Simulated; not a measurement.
# O3RuCa, PBE: a self-consistent calculation at fixed positions

Program: an electronic-structure code (development build), plane waves with its own PAW datasets. The cell is a known structure type with other elements put in, then strained and with its atoms displaced. It was generated, and needn't be a real material.

## Input

Lengths are in Å, energies in eV and positions fractional. Keys for the starting density, mixing and convergence are left out.

```yaml
crystal:
  lattice:
    - [3.916956, -0.002135, -0.03721]
    - [-0.002135, 3.903078, 0.022023]
    - [-0.03721, 0.022023, 3.872337]
  atoms:
    - { symbol: O, position: [0.469881, 0.507703, 0.00359] }
    - { symbol: O, position: [0.046067, 0.522008, 0.5002] }
    - { symbol: O, position: [0.50333, 0.941648, 0.538439] }
    - { symbol: Ru, position: [0.529352, 0.494166, 0.443366] }
    - { symbol: Ca, position: [0.976922, 0.049828, 0.950249] }
kpoints:
  mp_grid: { grid: [5, 5, 5], shift: [0.0, 0.5, 0.0] }
magnetization:
  spin_polarized: false
scf:
  occupations: { method: fermi_dirac }
  lower_state_search: "off"
hamiltonian:
  pseudopotentials: { kind: paw }
  xc: pbe
basis:
  ecutwfc: 420
```

## Result

- Free energy: -9397.3064 eV per cell, -1879.4613 eV per atom (its zero depends on the PAW datasets)
- Energy extrapolated to zero smearing: -9397.2220 eV per cell
- Valence electrons: 44
- k-points at the start of the run: 63
- Spin: not polarised

Electrons near each atom are the smooth valence density's integral over a sphere (radii in Å: O 0.95, Ru 1.40, Ca 1.40). The spheres may overlap, only waves up to 11 Å⁻¹ are summed, and the values aren't ionic charges.

| Atom | Electrons |
|---|---|
| O 1 | 5.83 |
| O 2 | 5.72 |
| O 3 | 5.77 |
| Ru 4 | 16.45 |
| Ca 5 | 8.39 |

Long-wave Fourier components of the smooth valence density, as the integral over the cell of the density times exp(-iG·r), in electrons:

| h k l | d, Å | Re | Im |
|---|---|---|---|
| 1 0 0 | 3.916 | -9.79 | 0.79 |
| 0 1 0 | 3.903 | -10.4 | 0.23 |
| 0 0 1 | 3.872 | -9.34 | -0.76 |
| 1 0 -1 | 2.780 | 8.62 | -4.22 |
| 1 -1 0 | 2.766 | 9.20 | 3.61 |
| 0 1 1 | 2.764 | 9.09 | 2.61 |
| 1 1 0 | 2.763 | 10.2 | -1.25 |
| 0 1 -1 | 2.733 | 8.93 | -8.67 |
| 1 0 1 | 2.727 | 9.07 | 3.19 |
| 1 -1 -1 | 2.274 | 8.74 | 4.38 |
| 1 1 -1 | 2.255 | 7.26 | 2.50 |
| 1 1 1 | 2.243 | 7.46 | -1.54 |
| 1 -1 1 | 2.228 | 5.80 | 0.12 |
| 2 0 0 | 1.958 | 16.5 | -1.68 |

This state isn't known to be the ground state.
